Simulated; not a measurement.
# Ta2B4, PBEsol: a self-consistent calculation at fixed positions

Program: an electronic-structure code (development build), plane waves with its own PAW datasets. The cell is strained, with displaced atoms. It was generated, and needn't be a real material.

## Input

Lengths are in Å, energies in eV and positions fractional. Keys for the starting density, mixing and convergence are left out.

```yaml
crystal:
  lattice:
    - [4.729394, 2.612471, 0.011819]
    - [-1.538423, 2.546581, 0.004203]
    - [0.003982, 0.007375, 3.265562]
  atoms:
    - { symbol: Ta, position: [0.001346, 0.969707, 0.023688] }
    - { symbol: Ta, position: [0.515869, 0.511388, 0.986357] }
    - { symbol: B, position: [0.126435, 0.367443, 0.516182] }
    - { symbol: B, position: [0.673678, 0.973762, 0.439759] }
    - { symbol: B, position: [0.312275, 0.977079, 0.40839] }
    - { symbol: B, position: [0.802995, 0.458378, 0.615407] }
kpoints:
  mp_grid: { grid: [4, 6, 6], shift: [0.5, 0.5, 0.0] }
magnetization:
  spin_polarized: false
scf:
  occupations: { method: fermi_dirac }
  lower_state_search: "off"
hamiltonian:
  pseudopotentials: { kind: paw }
  xc: pbesol
basis:
  ecutwfc: 420
```

## Result

- Free energy: -20224.3745 eV per cell, -3370.7291 eV per atom (its zero depends on the PAW datasets)
- Energy extrapolated to zero smearing: -20224.3443 eV per cell
- Valence electrons: 38
- k-points at the start of the run: 72
- Spin: not polarised

Electrons near each atom are the smooth valence density's integral over a sphere (radii in Å: Ta 1.40, B 1.15). The spheres may overlap, only waves up to 11 Å⁻¹ are summed, and the values aren't ionic charges.

| Atom | Electrons |
|---|---|
| Ta 1 | 12.10 |
| Ta 2 | 11.95 |
| B 3 | 3.64 |
| B 4 | 3.59 |
| B 5 | 3.51 |
| B 6 | 3.80 |

Long-wave Fourier components of the smooth valence density, as the integral over the cell of the density times exp(-iG·r), in electrons:

| h k l | d, Å | Re | Im |
|---|---|---|---|
| 1 0 0 | 5.399 | 0.51 | 1.41 |
| 0 0 1 | 3.265 | 8.97 | -0.73 |
| 0 1 0 | 2.973 | 0.40 | 0.69 |
| 1 0 1 | 2.800 | -1.35 | -0.05 |
| 1 0 -1 | 2.789 | 0.80 | 1.09 |
| 2 0 0 | 2.699 | 8.86 | -1.94 |
| 1 -1 0 | 2.648 | 9.67 | -0.96 |
| 1 1 0 | 2.563 | 8.44 | -1.40 |
| 0 1 1 | 2.201 | 0.06 | -0.64 |
| 0 1 -1 | 2.195 | -0.80 | 3.93 |
| 2 0 1 | 2.085 | 8.40 | -0.50 |
| 2 0 -1 | 2.076 | 8.49 | -0.09 |
| 1 -1 -1 | 2.057 | 7.58 | -0.95 |
| 1 -1 1 | 2.056 | 7.90 | -1.38 |

This state isn't known to be the ground state.
